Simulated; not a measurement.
# Lu4O8Cr2, a composed functional: a self-consistent calculation at fixed positions

Program: an electronic-structure code (development build), plane waves with its own PAW datasets. The cell is a known structure type with other elements put in, then strained and with its atoms displaced. It was generated, and needn't be a real material.

## Input

Lengths are in Å, energies in eV and positions fractional. Keys for the starting density, mixing and convergence are left out.

```yaml
crystal:
  lattice:
    - [2.99104, 4.717474, -0.012032]
    - [2.963215, -4.699842, -0.042142]
    - [0.066031, -0.023256, -7.122282]
  atoms:
    - { symbol: Lu, position: [0.198074, 0.813805, 0.749554] }
    - { symbol: Lu, position: [0.800397, 0.161336, 0.263543] }
    - { symbol: O, position: [0.736379, 0.826035, 0.75417] }
    - { symbol: O, position: [0.306754, 0.186607, 0.247827] }
    - { symbol: O, position: [0.809114, 0.72162, 0.250366] }
    - { symbol: O, position: [0.192469, 0.273402, 0.763915] }
    - { symbol: O, position: [0.219694, 0.723605, 0.434729] }
    - { symbol: O, position: [0.769798, 0.239958, 0.94776] }
    - { symbol: O, position: [0.747321, 0.247833, 0.573464] }
    - { symbol: O, position: [0.243786, 0.7451, 0.052494] }
    - { symbol: Lu, position: [0.50234, 0.49792, 0.994872] }
    - { symbol: Lu, position: [0.50872, 0.512993, 0.494236] }
    - { symbol: Cr, position: [0.863904, 0.16391, 0.759378] }
    - { symbol: Cr, position: [0.148908, 0.871285, 0.26464] }
kpoints:
  mp_grid: { grid: [4, 4, 3], shift: [0.5, 0.5, 0.5] }
magnetization:
  spin_polarized: false
scf:
  occupations: { method: fermi_dirac }
  lower_state_search: "off"
hamiltonian:
  pseudopotentials: { kind: paw }
  xc: { exchange: { slater: 0.11, pbe: 0.89 }, correlation: vwn5 }
basis:
  ecutwfc: 420
```

## Result

- Free energy: -70504.6705 eV per cell, -5036.0479 eV per atom (its zero depends on the PAW datasets)
- Energy extrapolated to zero smearing: -70504.4651 eV per cell
- Valence electrons: 176
- k-points at the start of the run: 24
- Spin: not polarised

Electrons near each atom are the smooth valence density's integral over a sphere (radii in Å: Lu 1.40, O 0.95, Cr 1.40). The spheres may overlap, only waves up to 11 Å⁻¹ are summed, and the values aren't ionic charges.

| Atom | Electrons |
|---|---|
| Lu 1 | 22.84 |
| Lu 2 | 22.84 |
| O 3 | 5.77 |
| O 4 | 5.88 |
| O 5 | 5.78 |
| O 6 | 5.81 |
| O 7 | 5.87 |
| O 8 | 5.90 |
| O 9 | 5.84 |
| O 10 | 5.71 |
| Lu 11 | 22.82 |
| Lu 12 | 22.84 |
| Cr 13 | 17.28 |
| Cr 14 | 16.73 |

Long-wave Fourier components of the smooth valence density, as its integral over the cell times exp(-iG·r), in electrons:

| h k l | d, Å | Re | Im |
|---|---|---|---|
| 0 0 1 | 7.121 | -1.25 | 0.24 |
| 1 0 0 | 5.046 | -10.9 | 1.25 |
| 0 1 0 | 5.019 | -6.48 | 1.24 |
| 1 -1 0 | 4.708 | 3.35 | 1.54 |
| 1 0 1 | 4.141 | 11.9 | 0.52 |
| 0 1 1 | 4.139 | -9.68 | -5.71 |
| 1 0 -1 | 4.094 | -13.2 | -3.51 |
| 0 1 -1 | 4.066 | 8.65 | 1.36 |
| 1 -1 -1 | 3.939 | 5.81 | 3.68 |
| 1 -1 1 | 3.916 | -3.44 | -2.67 |
| 0 0 2 | 3.561 | -25.6 | 9.41 |
| 1 1 0 | 2.977 | 86.4 | 0.83 |
| 0 1 2 | 2.930 | -61.7 | 2.02 |
| 1 0 2 | 2.926 | -56.6 | 2.60 |

This state isn't known to be the ground state.
